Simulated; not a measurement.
# O4Pd2, r2SCAN +U with spin-orbit coupling: a self-consistent calculation at fixed positions

Program: an electronic-structure code (development build), plane waves with its own PAW datasets. The cell is a known structure type with other elements put in, at an estimated volume. It was generated, and needn't be a real material.

## Input

Lengths are in Å, energies in eV and positions fractional. Keys for the starting density, mixing and convergence are left out.

```yaml
crystal:
  lattice:
    - [4.537665, 0.0, 0.0]
    - [0.0, 4.537665, 0.0]
    - [0.0, 0.0, 3.123499]
  atoms:
    - { symbol: O, position: [0.307, 0.307, 0.0] }
    - { symbol: O, position: [0.193, 0.807, 0.5] }
    - { symbol: O, position: [0.693, 0.693, 0.0] }
    - { symbol: O, position: [0.807, 0.193, 0.5] }
    - { symbol: Pd, position: [0.0, 0.0, 0.0], spin: 1, spin_axis: [0.0, 0.0, 1.0] }
    - { symbol: Pd, position: [0.5, 0.5, 0.5], spin: 1, spin_axis: [0.0, 0.0, 1.0] }
kpoints:
  mp_grid: { grid: [4, 4, 6], shift: [0.5, 0.5, 0.0] }
magnetization:
  noncollinear: true
  spin_orbit: true
scf:
  occupations: { method: fermi_dirac }
hamiltonian:
  pseudopotentials: { kind: paw_fr }
  xc: r2scan
  hubbard:
    projectors: all-electron-ortho-atomic
    sites: [{ species: Pd, l: d, u_eff: 2.5 }]
basis:
  ecutwfc: 500
```

## Result

- Free energy: -16220.3905 eV per cell, -2703.3984 eV per atom (its zero depends on the PAW datasets)
- Energy extrapolated to zero smearing: -16220.3545 eV per cell
- Valence electrons: 60
- k-points at the start of the run: 12
- Spin: spinor wavefunctions, with every site's spin moment under 0.01 μB

Electrons near each atom are the smooth valence density's integral over a sphere (radii in Å: O 0.95, Pd 1.40). The spheres may overlap, only waves up to 11 Å⁻¹ are summed, and the values aren't ionic charges.

| Atom | Electrons |
|---|---|
| O 1 | 5.68 |
| O 2 | 5.68 |
| O 3 | 5.68 |
| O 4 | 5.68 |
| Pd 5 | 17.90 |
| Pd 6 | 17.90 |

Eigenvalues of the Hubbard occupation matrices (spin and orbital together):

- Pd 5 4d: 0.56 0.56 0.56 0.56 0.97 0.97 0.97 0.97 0.98 0.98
- Pd 6 4d: 0.56 0.56 0.56 0.56 0.97 0.97 0.97 0.97 0.98 0.98

Long-wave Fourier components of the smooth valence density, as its integral over the cell times exp(-iG·r), in electrons:

| h k l | d, Å | Re | Im |
|---|---|---|---|
| 1 1 0 | 3.209 | 26.0 | 0.00 |
| 1 -1 0 | 3.209 | 26.0 | 0.00 |
| 0 1 1 | 2.573 | 14.5 | 0.00 |
| 0 1 -1 | 2.573 | 14.5 | 0.00 |
| 1 0 1 | 2.573 | 14.5 | 0.00 |
| 1 0 -1 | 2.573 | 14.5 | 0.00 |
| 0 2 0 | 2.269 | 7.07 | 0.00 |
| 2 0 0 | 2.269 | 7.07 | 0.00 |
| 1 1 1 | 2.238 | -12.1 | 0.00 |
| 1 1 -1 | 2.238 | -12.1 | 0.00 |
| 1 -1 1 | 2.238 | 12.1 | 0.00 |
| 1 -1 -1 | 2.238 | 12.1 | 0.00 |
| 1 2 0 | 2.029 | 7.53 | 0.00 |
| 1 -2 0 | 2.029 | -7.53 | 0.00 |

This state isn't known to be the ground state.
